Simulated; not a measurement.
# Hg2Tl4Se4, PBE with spin-orbit coupling: a self-consistent calculation at fixed positions

Program: an electronic-structure code (development build), plane waves with its own PAW datasets. The cell is a known structure type with other elements put in, then strained and with its atoms displaced. It was generated, and needn't be a real material.

## Input

Lengths are in Å, energies in eV and positions fractional. Keys for the starting density, mixing and convergence are left out.

```yaml
crystal:
  lattice:
    - [7.614579, 0.035722, -0.178988]
    - [0.045085, 9.012144, 0.021237]
    - [-0.103025, 0.009686, 4.379108]
  atoms:
    - { symbol: Hg, position: [0.505236, 0.490894, 0.027065] }
    - { symbol: Hg, position: [0.001732, 0.006971, 0.99747] }
    - { symbol: Tl, position: [0.397337, 0.83297, 0.492064] }
    - { symbol: Tl, position: [0.629159, 0.166118, 0.505386] }
    - { symbol: Tl, position: [0.891362, 0.663942, 0.505593] }
    - { symbol: Tl, position: [0.095742, 0.323545, 0.514201] }
    - { symbol: Se, position: [0.227373, 0.594544, 0.999994] }
    - { symbol: Se, position: [0.783445, 0.40118, 0.985579] }
    - { symbol: Se, position: [0.732391, 0.89397, 0.010052] }
    - { symbol: Se, position: [0.26056, 0.104494, 0.005819] }
kpoints:
  mp_grid: { grid: [3, 2, 4], shift: [0.5, 0.0, 0.5] }
magnetization:
  noncollinear: true
  spin_orbit: true
scf:
  occupations: { method: fermi_dirac }
hamiltonian:
  pseudopotentials: { kind: paw_fr }
  xc: pbe
basis:
  ecutwfc: 420
```

## Result

- Free energy: -95505.8205 eV per cell, -9550.5820 eV per atom (its zero depends on the PAW datasets)
- Energy extrapolated to zero smearing: -95505.8074 eV per cell
- Valence electrons: 156
- k-points at the start of the run: 12
- Spin: spinor wavefunctions, with every site's spin moment under 0.01 μB

Electrons near each atom are the smooth valence density's integral over a sphere (radii in Å: Hg 1.40, Tl 1.40, Se 1.40). The spheres may overlap, only waves up to 11 Å⁻¹ are summed, and the values aren't ionic charges.

| Atom | Electrons |
|---|---|
| Hg 1 | 18.86 |
| Hg 2 | 18.99 |
| Tl 3 | 11.15 |
| Tl 4 | 11.17 |
| Tl 5 | 11.18 |
| Tl 6 | 11.19 |
| Se 7 | 15.08 |
| Se 8 | 15.14 |
| Se 9 | 15.10 |
| Se 10 | 15.30 |

Long-wave Fourier components of the smooth valence density, as its integral over the cell times exp(-iG·r), in electrons:

| h k l | d, Å | Re | Im |
|---|---|---|---|
| 0 1 0 | 9.012 | -0.49 | -2.53 |
| 1 0 0 | 7.608 | 3.92 | 2.33 |
| 1 1 0 | 5.842 | 11.9 | -3.19 |
| 1 -1 0 | 5.785 | 12.6 | 2.01 |
| 0 2 0 | 4.506 | 27.9 | -0.12 |
| 0 0 1 | 4.375 | 46.5 | -1.53 |
| 0 1 1 | 3.944 | 0.87 | -1.10 |
| 0 1 -1 | 3.929 | -2.68 | -1.65 |
| 1 2 0 | 3.894 | -29.0 | -4.43 |
| 1 0 -1 | 3.873 | 2.34 | -5.67 |
| 1 -2 0 | 3.860 | 28.8 | 3.01 |
| 2 0 0 | 3.804 | -12.0 | -0.71 |
| 1 0 1 | 3.718 | 0.50 | 2.43 |
| 1 1 -1 | 3.559 | 32.2 | 2.13 |

This state isn't known to be the ground state.
